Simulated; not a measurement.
# Ni5Dy, PBE +U: a self-consistent calculation at fixed positions

Program: an electronic-structure code (development build), plane waves with its own PAW datasets. The cell is a slab in vacuum. It was generated, and needn't be a real material.

## Input

Lengths are in Å, energies in eV and positions fractional. Keys for the starting density, mixing and convergence are left out.

```yaml
crystal:
  lattice:
    - [5.001609, 0.0, 0.0]
    - [-2.315015, 4.217617, 0.0]
    - [0.0, 0.0, 13.708622]
  atoms:
    - { symbol: Ni, position: [0.479595, 0.984074, 0.073381], spin: -2.0 }
    - { symbol: Ni, position: [0.465944, 0.47597, 0.075001], spin: -2.0 }
    - { symbol: Ni, position: [0.983902, 0.45316, 0.07577], spin: -2.0 }
    - { symbol: Dy, position: [0.943138, 0.956807, 0.228954], spin: 5.0 }
    - { symbol: Ni, position: [0.264417, 0.628742, 0.232696], spin: -2.0 }
    - { symbol: Ni, position: [0.618202, 0.306207, 0.230265], spin: -2.0 }
kpoints:
  mp_grid: { grid: [4, 4, 1], shift: [0.5, 0.0, 0.0] }
magnetization:
  spin_polarized: true
scf:
  occupations: { method: fermi_dirac, width: 0.0266 }
hamiltonian:
  pseudopotentials: { kind: paw }
  xc: pbe
  hubbard:
    projectors: all-electron-ortho-atomic
    sites:
      - { species: Dy, l: f, u_eff: 3.63 }
      - { species: Ni, l: d, u_eff: 2.44 }
basis:
  ecutwfc: 420
```

## Result

- Free energy: -39794.1149 eV per cell, -6632.3525 eV per atom (its zero depends on the PAW datasets)
- Energy extrapolated to zero smearing: -39794.1109 eV per cell
- Valence electrons: 110
- k-points at the start of the run: 8
- Spin: collinear
- Total spin moment of the cell: about 2.2 μB

Electrons near each atom are the smooth valence density's integral over a sphere (radii in Å: Ni 1.38, Dy 1.40). The spheres may overlap, only waves up to 11 Å⁻¹ are summed, and the values aren't ionic charges. The spin moments are the program's own, from other spheres that don't overlap.

| Atom | Electrons | Spin moment, μB |
|---|---|---|
| Ni 1 | 17.46 | -0.90 |
| Ni 2 | 17.49 | -0.86 |
| Ni 3 | 17.44 | -0.84 |
| Dy 4 | 17.67 | 4.96 |
| Ni 5 | 17.51 | -0.19 |
| Ni 6 | 17.50 | -0.16 |

Long-wave Fourier components of the smooth valence density, as its integral over the cell times exp(-iG·r), in electrons:

| h k l | d, Å | Re | Im |
|---|---|---|---|
| 0 0 1 | 13.709 | 54.1 | -78.5 |
| 0 0 2 | 6.854 | -20.3 | -53.6 |
| 0 0 3 | 4.569 | -9.54 | -2.41 |
| 1 0 0 | 4.385 | -13.7 | -3.40 |
| 1 -1 0 | 4.218 | -16.2 | 2.15 |
| 0 1 0 | 4.218 | -16.2 | -4.51 |
| 1 0 1 | 4.176 | -14.4 | 2.36 |
| 1 0 -1 | 4.176 | -11.7 | -8.31 |
| 1 -1 1 | 4.032 | -12.9 | 10.7 |
| 1 -1 -1 | 4.032 | -13.4 | -5.17 |
| 0 1 1 | 4.031 | -14.3 | 3.87 |
| 0 1 -1 | 4.031 | -10.9 | -13.1 |
| 1 0 2 | 3.693 | -11.9 | 8.61 |
| 1 0 -2 | 3.693 | -7.47 | -13.1 |

This state isn't known to be the ground state. An open f shell has many self-consistent states, and a run often ends in a higher one.
